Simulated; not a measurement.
# LaCsNb2O7, PBE: a self-consistent calculation at fixed positions

Program: an electronic-structure code (development build), plane waves with its own PAW datasets. The cell is disordered. It was generated, and needn't be a real material.

## Input

Lengths are in Å, energies in eV and positions fractional. Keys for the starting density, mixing and convergence are left out.

```yaml
crystal:
  lattice:
    - [6.08212, 0.053928, 0.272491]
    - [-1.596175, 4.949682, -0.127606]
    - [-0.750424, -0.140174, 6.035901]
  atoms:
    - { symbol: La, position: [0.852524, 0.370105, 0.195229] }
    - { symbol: Cs, position: [0.257088, 0.002591, 0.074411] }
    - { symbol: Nb, position: [0.192157, 0.32337, 0.604491] }
    - { symbol: Nb, position: [0.696187, 0.836831, 0.845583] }
    - { symbol: O, position: [0.150394, 0.721109, 0.463314] }
    - { symbol: O, position: [0.375167, 0.905857, 0.646473] }
    - { symbol: O, position: [0.493344, 0.571187, 0.118095] }
    - { symbol: O, position: [0.99801, 0.735009, 0.687266] }
    - { symbol: O, position: [0.535871, 0.321528, 0.465264] }
    - { symbol: O, position: [0.600382, 0.27205, 0.794578] }
    - { symbol: O, position: [0.545456, 0.779553, 0.355063] }
kpoints:
  mp_grid: { grid: [3, 4, 3], shift: [0.5, 0.5, 0.5] }
magnetization:
  spin_polarized: false
scf:
  occupations: { method: fermi_dirac }
  lower_state_search: "off"
hamiltonian:
  pseudopotentials: { kind: paw }
  xc: pbe
basis:
  ecutwfc: 420
```

## Result

- Free energy: -24979.3563 eV per cell, -2270.8506 eV per atom (its zero depends on the PAW datasets)
- Energy extrapolated to zero smearing: -24979.1630 eV per cell
- Valence electrons: 88
- k-points at the start of the run: 18
- Spin: not polarised

Electrons near each atom are the smooth valence density's integral over a sphere (radii in Å: La 1.40, Cs 1.40, Nb 1.40, O 0.95). The spheres may overlap, only waves up to 11 Å⁻¹ are summed, and the values aren't ionic charges.

| Atom | Electrons |
|---|---|
| La 1 | 8.17 |
| Cs 2 | 6.78 |
| Nb 3 | 10.85 |
| Nb 4 | 10.89 |
| O 5 | 5.47 |
| O 6 | 5.39 |
| O 7 | 5.42 |
| O 8 | 5.45 |
| O 9 | 5.39 |
| O 10 | 5.39 |
| O 11 | 5.31 |

Long-wave Fourier components of the smooth valence density, as the integral over the cell of the density times exp(-iG·r), in electrons:

| h k l | d, Å | Re | Im |
|---|---|---|---|
| 0 0 1 | 6.061 | -7.92 | 8.90 |
| 1 0 0 | 5.788 | -11.3 | -2.37 |
| 0 1 0 | 4.961 | -2.35 | 5.17 |
| 1 -1 0 | 4.494 | -0.91 | -2.68 |
| 1 0 -1 | 4.377 | -3.55 | 11.9 |
| 1 0 1 | 4.018 | -2.07 | 14.9 |
| 0 1 -1 | 3.904 | 6.87 | -6.24 |
| 0 1 1 | 3.777 | 2.97 | 9.73 |
| 1 -1 -1 | 3.673 | 2.94 | -2.18 |
| 1 -1 1 | 3.550 | 7.40 | 5.05 |
| 1 1 0 | 3.307 | -3.77 | -1.44 |
| 0 0 2 | 3.031 | -2.82 | -5.91 |
| 1 1 -1 | 2.994 | 15.1 | 3.31 |
| 2 -1 0 | 2.910 | -7.67 | -1.91 |

This state isn't known to be the ground state.
